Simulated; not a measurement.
# SmB2, PBE: a self-consistent calculation at fixed positions

Program: an electronic-structure code (development build), plane waves with its own PAW datasets. The cell is strained, with displaced atoms. It was generated, and needn't be a real material.

## Input

Lengths are in Å, energies in eV and positions fractional. Keys for the starting density, mixing and convergence are left out.

```yaml
crystal:
  lattice:
    - [1.706744, 2.872399, -0.033659]
    - [-1.674732, 2.853917, 0.012532]
    - [-0.056084, -0.01481, 4.049317]
  atoms:
    - { symbol: Sm, position: [0.937119, 0.016901, 0.002699] }
    - { symbol: B, position: [0.223339, 0.406125, 0.528267] }
    - { symbol: B, position: [0.640704, 0.678083, 0.56575] }
kpoints:
  mp_grid: { grid: [6, 6, 5], shift: [0.5, 0.0, 0.0] }
magnetization:
  spin_polarized: false
scf:
  occupations: { method: fermi_dirac }
  lower_state_search: "off"
hamiltonian:
  pseudopotentials: { kind: paw }
  xc: pbe
basis:
  ecutwfc: 420
```

## Result

- Free energy: -8552.9197 eV per cell, -2850.9732 eV per atom (its zero depends on the PAW datasets)
- Energy extrapolated to zero smearing: -8552.6167 eV per cell
- Valence electrons: 22
- k-points at the start of the run: 90
- Spin: not polarised

Electrons near each atom are the smooth valence density's integral over a sphere (radii in Å: Sm 1.40, B 1.15). The spheres may overlap, only waves up to 11 Å⁻¹ are summed, and the values aren't ionic charges.

| Atom | Electrons |
|---|---|
| Sm 1 | 13.90 |
| B 2 | 2.88 |
| B 3 | 2.91 |

Long-wave Fourier components of the smooth valence density, as its integral over the cell times exp(-iG·r), in electrons:

| h k l | d, Å | Re | Im |
|---|---|---|---|
| 0 0 1 | 4.048 | 7.28 | 1.01 |
| 1 0 0 | 2.925 | 7.18 | 2.97 |
| 0 1 0 | 2.897 | 6.57 | -0.41 |
| 1 1 0 | 2.863 | 6.43 | 2.11 |
| 1 0 -1 | 2.402 | 6.57 | 3.10 |
| 0 1 1 | 2.378 | 7.34 | -1.35 |
| 1 1 -1 | 2.345 | 6.82 | 2.30 |
| 1 0 1 | 2.341 | 6.15 | 2.37 |
| 0 1 -1 | 2.334 | 7.63 | -0.52 |
| 1 1 1 | 2.330 | 7.23 | 1.54 |
| 0 0 2 | 2.024 | 5.81 | -0.69 |
| 1 -1 0 | 1.690 | 3.26 | 1.82 |
| 1 0 -2 | 1.686 | 3.18 | 1.37 |
| 0 1 2 | 1.675 | 3.36 | -0.35 |

This state isn't known to be the ground state.
